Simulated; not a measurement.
# PbSr3H, PBE: a self-consistent calculation at fixed positions

Program: an electronic-structure code (development build), plane waves with its own PAW datasets. The cell is a known structure type with other elements put in, at an estimated volume. It was generated, and needn't be a real material.

## Input

Lengths are in Å, energies in eV and positions fractional. Keys for the starting density, mixing and convergence are left out.

```yaml
crystal:
  lattice:
    - [5.220408, 0.0, 0.0]
    - [0.0, 5.220408, 0.0]
    - [0.0, 0.0, 5.220408]
  atoms:
    - { symbol: Pb, position: [0.5, 0.5, 0.5] }
    - { symbol: Sr, position: [0.5, 0.0, 0.0] }
    - { symbol: Sr, position: [0.0, 0.5, 0.0] }
    - { symbol: Sr, position: [0.0, 0.0, 0.5] }
    - { symbol: H, position: [0.0, 0.0, 0.0] }
kpoints:
  mp_grid: { grid: [4, 4, 4], shift: [0.0, 0.0, 0.0] }
magnetization:
  spin_polarized: false
scf:
  occupations: { method: fermi_dirac }
  lower_state_search: "off"
hamiltonian:
  pseudopotentials: { kind: paw }
  xc: pbe
basis:
  ecutwfc: 420
```

## Result

- Free energy: -22556.7424 eV per cell, -4511.3485 eV per atom (its zero depends on the PAW datasets)
- Energy extrapolated to zero smearing: -22556.6970 eV per cell
- Valence electrons: 45
- k-points at the start of the run: 10
- Spin: not polarised

Electrons near each atom are the smooth valence density's integral over a sphere (radii in Å: Pb 1.40, Sr 1.40, H 0.66). The spheres may overlap, only waves up to 11 Å⁻¹ are summed, and the values aren't ionic charges.

| Atom | Electrons |
|---|---|
| Pb 1 | 12.09 |
| Sr 2 | 8.07 |
| Sr 3 | 8.07 |
| Sr 4 | 8.07 |
| H 5 | 0.64 |

Long-wave Fourier components of the smooth valence density, as its integral over the cell times exp(-iG·r), in electrons:

| h k l | d, Å | Re | Im |
|---|---|---|---|
| 0 0 1 | 5.220 | -3.09 | 0.00 |
| 0 1 0 | 5.220 | -3.09 | 0.00 |
| 1 0 0 | 5.220 | -3.09 | 0.00 |
| 0 1 1 | 3.691 | 4.24 | 0.00 |
| 0 1 -1 | 3.691 | 4.24 | 0.00 |
| 1 0 1 | 3.691 | 4.24 | 0.00 |
| 1 0 -1 | 3.691 | 4.24 | 0.00 |
| 1 1 0 | 3.691 | 4.24 | 0.00 |
| 1 -1 0 | 3.691 | 4.24 | 0.00 |
| 1 1 1 | 3.014 | -20.6 | 0.00 |
| 1 1 -1 | 3.014 | -20.6 | 0.00 |
| 1 -1 1 | 3.014 | -20.6 | 0.00 |
| 1 -1 -1 | 3.014 | -20.6 | 0.00 |
| 0 0 2 | 2.610 | 18.5 | 0.00 |

This state isn't known to be the ground state.
